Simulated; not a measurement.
# MnFeI4, PBE: a self-consistent calculation at fixed positions

Program: an electronic-structure code (development build), plane waves with its own PAW datasets. The cell is a crystal's, with a point defect. It was generated, and needn't be a real material.

## Input

Lengths are in Å, energies in eV and positions fractional. Keys for the starting density, mixing and convergence are left out.

```yaml
crystal:
  lattice:
    - [6.07571, 3.55409, 0.034566]
    - [-2.003981, 3.517274, 0.011053]
    - [0.019274, 0.032052, 6.700194]
  atoms:
    - { symbol: Mn, position: [0.039993, 0.048982, 0.99732] }
    - { symbol: Fe, position: [0.468184, 0.498039, 0.960397] }
    - { symbol: I, position: [0.189525, 0.523975, 0.242464] }
    - { symbol: I, position: [0.637615, 0.985248, 0.226926] }
    - { symbol: I, position: [0.345505, 0.009065, 0.760866] }
    - { symbol: I, position: [0.829499, 0.541347, 0.732905] }
kpoints:
  mp_grid: { grid: [3, 5, 3], shift: [0.0, 0.5, 0.5] }
magnetization:
  spin_polarized: false
scf:
  occupations: { method: fermi_dirac }
  lower_state_search: "off"
hamiltonian:
  pseudopotentials: { kind: paw }
  xc: pbe
basis:
  ecutwfc: 420
```

## Result

- Free energy: -38428.8287 eV per cell, -6404.8048 eV per atom (its zero depends on the PAW datasets)
- Energy extrapolated to zero smearing: -38428.6438 eV per cell
- Valence electrons: 99
- k-points at the start of the run: 23
- Spin: not polarised

Electrons near each atom are the smooth valence density's integral over a sphere (radii in Å: Mn 1.40, Fe 1.40, I 1.40). The spheres may overlap, only waves up to 11 Å⁻¹ are summed, and the values aren't ionic charges.

| Atom | Electrons |
|---|---|
| Mn 1 | 14.00 |
| Fe 2 | 15.38 |
| I 3 | 15.06 |
| I 4 | 15.03 |
| I 5 | 15.13 |
| I 6 | 15.02 |

Long-wave Fourier components of the smooth valence density, as its integral over the cell times exp(-iG·r), in electrons:

| h k l | d, Å | Re | Im |
|---|---|---|---|
| 1 0 0 | 7.038 | -6.71 | -8.05 |
| 0 0 1 | 6.700 | 30.4 | 3.90 |
| 1 0 1 | 4.877 | -5.38 | -7.60 |
| 1 0 -1 | 4.829 | -0.75 | -6.46 |
| 0 1 0 | 4.048 | -1.16 | 1.69 |
| 1 1 0 | 3.526 | -3.96 | -1.64 |
| 2 0 0 | 3.519 | 0.88 | 0.47 |
| 1 -1 0 | 3.492 | 2.53 | 1.25 |
| 0 1 1 | 3.473 | 2.38 | -6.13 |
| 0 1 -1 | 3.456 | 1.20 | -1.17 |
| 0 0 2 | 3.350 | -21.6 | 1.15 |
| 1 1 1 | 3.133 | 51.8 | -2.19 |
| 2 0 1 | 3.128 | -17.5 | -0.27 |
| 1 1 -1 | 3.108 | -13.4 | -0.75 |

This state isn't known to be the ground state.
